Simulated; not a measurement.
# Sn2, HSE06 with spin-orbit coupling: a self-consistent calculation at fixed positions

Program: an electronic-structure code (development build), plane waves with its own PAW datasets. The cell is strained, with displaced atoms. It was generated, and needn't be a real material.

## Input

Lengths are in Å, energies in eV and positions fractional. Keys for the starting density, mixing and convergence are left out.

```yaml
crystal:
  lattice:
    - [-0.006174, 0.00982, 3.119977]
    - [2.863725, -2.870487, 1.545332]
    - [2.8699, 2.870488, -1.556648]
  atoms:
    - { symbol: Sn, position: [0.106769, 0.744204, 0.237739] }
    - { symbol: Sn, position: [0.883965, 0.20729, 0.705279] }
kpoints:
  mp_grid: { grid: [4, 3, 3], shift: [0, 0, 0] }
magnetization:
  noncollinear: true
  spin_orbit: true
scf:
  occupations: { method: fermi_dirac }
hamiltonian:
  pseudopotentials: { kind: paw_fr }
  xc: hse06
basis:
  ecutwfc: 420
```

## Result

The hybrid ran on the mesh above. Its free energy and density were then corrected to a 7×5×5 mesh, by adding the change that a PBE run showed between the two meshes.

- Free energy: -12052.3367 eV per cell, -6026.1684 eV per atom (its zero depends on the PAW datasets)
- Valence electrons: 28
- k-points at the start of the run: 19
- Spin: spinor wavefunctions, with every site's spin moment under 0.01 μB

Electrons near each atom are the smooth valence density's integral over a sphere (radii in Å: Sn 1.40). The spheres may overlap, only waves up to 11 Å⁻¹ are summed, and the values aren't ionic charges.

| Atom | Electrons |
|---|---|
| Sn 1 | 12.25 |
| Sn 2 | 12.25 |

Long-wave Fourier components of the smooth valence density, as its integral over the cell times exp(-iG·r), in electrons:

| h k l | d, Å | Re | Im |
|---|---|---|---|
| 0 0 1 | 4.060 | -2.01 | -0.36 |
| 0 1 0 | 4.060 | 2.30 | 0.35 |
| 0 1 -1 | 2.875 | -15.6 | 0.42 |
| 0 1 1 | 2.867 | 14.4 | 4.95 |
| 1 0 0 | 2.750 | 11.5 | 0.34 |
| 1 0 -1 | 2.745 | 8.36 | -1.26 |
| 1 1 0 | 2.736 | 10.7 | 1.97 |
| 1 1 -1 | 2.735 | -11.3 | -0.03 |
| 0 0 2 | 2.030 | -9.71 | -3.63 |
| 0 2 0 | 2.030 | -9.83 | -3.09 |
| 1 -1 0 | 1.991 | -5.60 | 0.69 |
| 1 -1 -1 | 1.988 | 8.69 | -2.71 |
| 1 0 1 | 1.988 | -7.26 | -1.53 |
| 1 0 -2 | 1.982 | -8.51 | 2.91 |

This state isn't known to be the ground state.
